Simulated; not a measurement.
# CoPt2Cr, r2SCAN: a self-consistent calculation at fixed positions

Program: an electronic-structure code (development build), plane waves with its own PAW datasets. The cell is strained, with displaced atoms. It was generated, and needn't be a real material.

## Input

Lengths are in Å, energies in eV and positions fractional. Keys for the starting density, mixing and convergence are left out.

```yaml
crystal:
  lattice:
    - [3.72472, -0.014282, -0.046164]
    - [-0.014282, 3.716732, -0.034679]
    - [-0.045282, -0.034016, 3.855745]
  atoms:
    - { symbol: Co, position: [0.458237, 0.382741, 0.067726] }
    - { symbol: Pt, position: [0.014242, 0.491756, 0.50717] }
    - { symbol: Pt, position: [0.4379, 0.928632, 0.517822] }
    - { symbol: Cr, position: [0.025044, 0.890625, 0.060913] }
kpoints:
  mp_grid: { grid: [5, 5, 5], shift: [0.5, 0.0, 0.0] }
magnetization:
  spin_polarized: false
scf:
  occupations: { method: fermi_dirac }
  lower_state_search: "off"
hamiltonian:
  pseudopotentials: { kind: paw }
  xc: r2scan
basis:
  ecutwfc: 500
```

## Result

- Free energy: -33585.2144 eV per cell, -8396.3036 eV per atom (its zero depends on the PAW datasets)
- Energy extrapolated to zero smearing: -33585.1067 eV per cell
- Valence electrons: 67
- k-points at the start of the run: 63
- Spin: not polarised

Electrons near each atom are the smooth valence density's integral over a sphere (radii in Å: Co 1.39, Pt 1.40, Cr 1.40). The spheres may overlap, only waves up to 11 Å⁻¹ are summed, and the values aren't ionic charges.

| Atom | Electrons |
|---|---|
| Co 1 | 17.03 |
| Pt 2 | 17.61 |
| Pt 3 | 17.58 |
| Cr 4 | 13.92 |

Long-wave Fourier components of the smooth valence density, as its integral over the cell times exp(-iG·r), in electrons:

| h k l | d, Å | Re | Im |
|---|---|---|---|
| 0 0 1 | 3.854 | -3.29 | -7.81 |
| 1 0 0 | 3.724 | -2.01 | -11.3 |
| 0 1 0 | 3.716 | -3.33 | 2.30 |
| 1 0 -1 | 2.711 | -1.93 | -0.50 |
| 0 1 -1 | 2.700 | 0.87 | -7.58 |
| 0 1 1 | 2.651 | -2.53 | -4.17 |
| 1 0 1 | 2.646 | -4.58 | 1.37 |
| 1 -1 0 | 2.641 | -2.83 | -9.93 |
| 1 1 0 | 2.620 | -2.11 | 7.46 |
| 1 1 -1 | 2.198 | 17.6 | 22.0 |
| 1 -1 -1 | 2.183 | 31.3 | -4.02 |
| 1 -1 1 | 2.174 | 23.1 | -17.3 |
| 1 1 1 | 2.137 | 27.8 | 10.6 |
| 0 0 2 | 1.927 | 22.3 | -13.2 |

This state isn't known to be the ground state.
